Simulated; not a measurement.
# TaAl3, a composed functional: a self-consistent calculation at fixed positions

Program: an electronic-structure code (development build), plane waves with its own PAW datasets. The cell is a slab in vacuum. It was generated, and needn't be a real material.

## Input

Lengths are in Å, energies in eV and positions fractional. Keys for the starting density, mixing and convergence are left out.

```yaml
crystal:
  lattice:
    - [3.743519, 0.0, 0.0]
    - [-0.163137, 3.668697, 0.0]
    - [0.0, 0.0, 19.11019872]
  atoms:
    - { symbol: Ta, position: [0.816645, 0.902596, 0.54638048] }
    - { symbol: Al, position: [0.286214, 0.390379, 0.55521132] }
    - { symbol: Al, position: [0.86975, 0.392334, 0.44478868] }
    - { symbol: Al, position: [0.361938, 0.914211, 0.44532891] }
kpoints:
  mp_grid: { grid: [5, 5, 1], shift: [0.0, 0.5, 0.0] }
magnetization:
  spin_polarized: false
scf:
  occupations: { method: fermi_dirac }
  lower_state_search: "off"
hamiltonian:
  pseudopotentials: { kind: paw }
  xc:
    exchange: { pbe: { weight: 1.0, kappa: 0.996, mu: 0.2214 } }
    correlation: pbesol
efield:
  axis: 3
  dipole_correction: true
  amplitude: -0.187
basis:
  ecutwfc: 420
```

## Result

- Free energy: -11574.4824 eV per cell, -2893.6206 eV per atom (its zero depends on the PAW datasets)
- Energy extrapolated to zero smearing: -11574.4648 eV per cell
- Valence electrons: 22
- k-points at the start of the run: 13
- Spin: not polarised

Electrons near each atom are the smooth valence density's integral over a sphere (radii in Å: Ta 1.40, Al 1.40). The spheres may overlap, only waves up to 11 Å⁻¹ are summed, and the values aren't ionic charges.

| Atom | Electrons |
|---|---|
| Ta 1 | 11.39 |
| Al 2 | 2.49 |
| Al 3 | 2.35 |
| Al 4 | 2.35 |

Long-wave Fourier components of the smooth valence density, as its integral over the cell times exp(-iG·r), in electrons:

| h k l | d, Å | Re | Im |
|---|---|---|---|
| 0 0 1 | 19.110 | -20.4 | 2.71 |
| 0 0 2 | 9.555 | 16.0 | -5.04 |
| 0 0 3 | 6.370 | -10.4 | 6.67 |
| 0 0 4 | 4.777 | 5.01 | -7.43 |
| 0 0 5 | 3.822 | -0.78 | 7.29 |
| 1 0 0 | 3.740 | 3.14 | 6.35 |
| 1 0 1 | 3.670 | -4.75 | -5.21 |
| 1 0 -1 | 3.670 | -1.22 | -6.92 |
| 0 1 0 | 3.669 | 5.85 | 3.79 |
| 0 1 1 | 3.603 | -6.70 | -2.07 |
| 0 1 -1 | 3.603 | -4.46 | -5.20 |
| 1 0 2 | 3.483 | 5.82 | 3.67 |
| 1 0 -2 | 3.483 | -0.76 | 6.83 |
| 0 1 2 | 3.425 | 6.88 | 0.26 |

This state isn't known to be the ground state.
